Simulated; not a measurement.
# Cl6Fe2, PBE: a self-consistent calculation at fixed positions

Program: an electronic-structure code (development build), plane waves with its own PAW datasets. The cell is a known structure type with other elements put in, then strained and with its atoms displaced. It was generated, and needn't be a real material.

## Input

Lengths are in Å, energies in eV and positions fractional. Keys for the starting density, mixing and convergence are left out.

```yaml
crystal:
  lattice:
    - [7.028372, -0.016015, 0.003355]
    - [-3.528056, 6.047015, -0.01102]
    - [0.001915, -0.006158, 4.016629]
  atoms:
    - { symbol: Cl, position: [0.38681, 0.299116, 0.247375] }
    - { symbol: Cl, position: [0.085867, 0.387959, 0.737538] }
    - { symbol: Cl, position: [0.697634, 0.087292, 0.251527] }
    - { symbol: Cl, position: [0.612231, 0.692901, 0.758767] }
    - { symbol: Cl, position: [0.912119, 0.623007, 0.257435] }
    - { symbol: Cl, position: [0.300214, 0.916374, 0.742645] }
    - { symbol: Fe, position: [0.337142, 0.665807, 0.263271] }
    - { symbol: Fe, position: [0.669633, 0.329379, 0.728818] }
kpoints:
  mp_grid: { grid: [3, 3, 5], shift: [0.0, 0.5, 0.5] }
magnetization:
  spin_polarized: false
scf:
  occupations: { method: fermi_dirac }
  lower_state_search: "off"
hamiltonian:
  pseudopotentials: { kind: paw }
  xc: pbe
basis:
  ecutwfc: 420
```

## Result

- Free energy: -15435.5013 eV per cell, -1929.4377 eV per atom (its zero depends on the PAW datasets)
- Energy extrapolated to zero smearing: -15435.1286 eV per cell
- Valence electrons: 74
- k-points at the start of the run: 23
- Spin: not polarised

Electrons near each atom are the smooth valence density's integral over a sphere (radii in Å: Cl 1.28, Fe 1.40). The spheres may overlap, only waves up to 11 Å⁻¹ are summed, and the values aren't ionic charges.

| Atom | Electrons |
|---|---|
| Cl 1 | 6.06 |
| Cl 2 | 6.06 |
| Cl 3 | 6.07 |
| Cl 4 | 6.06 |
| Cl 5 | 6.06 |
| Cl 6 | 6.06 |
| Fe 7 | 14.81 |
| Fe 8 | 14.83 |

Long-wave Fourier components of the smooth valence density, as its integral over the cell times exp(-iG·r), in electrons:

| h k l | d, Å | Re | Im |
|---|---|---|---|
| 1 -1 0 | 6.087 | -16.6 | 0.00 |
| 1 0 0 | 6.063 | -17.0 | 0.31 |
| 0 1 0 | 6.039 | -16.5 | -0.12 |
| 0 0 1 | 4.017 | -3.34 | -0.10 |
| 2 -1 0 | 3.514 | 15.1 | -1.24 |
| 1 -2 0 | 3.500 | 14.2 | -1.84 |
| 1 1 0 | 3.486 | 14.9 | -0.02 |
| 1 -1 1 | 3.356 | 15.8 | -0.33 |
| 1 0 -1 | 3.349 | 14.7 | -0.76 |
| 0 1 -1 | 3.349 | -13.0 | 0.64 |
| 1 -1 -1 | 3.349 | -12.1 | 1.36 |
| 1 0 1 | 3.347 | -13.3 | 0.28 |
| 0 1 1 | 3.340 | 15.7 | 0.72 |
| 2 -2 0 | 3.043 | -12.3 | 0.23 |

This state isn't known to be the ground state.
